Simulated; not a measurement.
# As2Ru2Y2, r2SCAN: a self-consistent calculation at fixed positions

Program: an electronic-structure code (development build), plane waves with its own PAW datasets. The cell is a known structure type with other elements put in, then strained and with its atoms displaced. It was generated, and needn't be a real material.

## Input

Lengths are in Å, energies in eV and positions fractional. Keys for the starting density, mixing and convergence are left out.

```yaml
crystal:
  lattice:
    - [-0.103594, 4.128565, 0.108514]
    - [4.046707, -0.103594, 0.054207]
    - [1.874781, 1.818757, -7.308397]
  atoms:
    - { symbol: As, position: [0.019161, 0.977323, 0.00667] }
    - { symbol: As, position: [0.748804, 0.219909, 0.490349] }
    - { symbol: Ru, position: [0.167534, 0.104829, 0.666222] }
    - { symbol: Ru, position: [0.93167, 0.382612, 0.214852] }
    - { symbol: "Y", position: [0.647478, 0.628894, 0.820292] }
    - { symbol: "Y", position: [0.284855, 0.854794, 0.348646] }
kpoints:
  mp_grid: { grid: [5, 5, 3], shift: [0.0, 0.5, 0.0] }
magnetization:
  spin_polarized: false
scf:
  occupations: { method: fermi_dirac }
  lower_state_search: "off"
hamiltonian:
  pseudopotentials: { kind: paw }
  xc: r2scan
basis:
  ecutwfc: 500
```

## Result

- Free energy: -29233.5565 eV per cell, -4872.2594 eV per atom (its zero depends on the PAW datasets)
- Energy extrapolated to zero smearing: -29233.5044 eV per cell
- Valence electrons: 84
- k-points at the start of the run: 38
- Spin: not polarised

Electrons near each atom are the smooth valence density's integral over a sphere (radii in Å: As 1.40, Ru 1.40, Y 1.40). The spheres may overlap, only waves up to 11 Å⁻¹ are summed, and the values aren't ionic charges.

| Atom | Electrons |
|---|---|
| As 1 | 14.32 |
| As 2 | 15.03 |
| Ru 3 | 15.40 |
| Ru 4 | 15.66 |
| Y 5 | 8.84 |
| Y 6 | 8.95 |

Long-wave Fourier components of the smooth valence density, as its integral over the cell times exp(-iG·r), in electrons:

| h k l | d, Å | Re | Im |
|---|---|---|---|
| 0 0 1 | 7.380 | -5.60 | -2.24 |
| 1 0 0 | 4.025 | 23.0 | 3.63 |
| 0 1 0 | 3.927 | 14.0 | -14.7 |
| 1 0 1 | 3.915 | 14.2 | -8.93 |
| 0 1 1 | 3.870 | -3.95 | 22.3 |
| 0 0 2 | 3.690 | 0.28 | -3.31 |
| 1 0 -1 | 3.245 | 5.29 | 6.14 |
| 0 1 -1 | 3.168 | 1.12 | 4.89 |
| 0 1 2 | 3.080 | 2.36 | -7.37 |
| 1 0 2 | 3.079 | -3.71 | -4.10 |
| 1 -1 0 | 2.963 | -0.05 | -4.39 |
| 1 1 1 | 2.813 | -1.17 | -0.62 |
| 1 -1 -1 | 2.766 | 12.6 | -24.3 |
| 1 -1 1 | 2.733 | 21.4 | 22.1 |

This state isn't known to be the ground state.
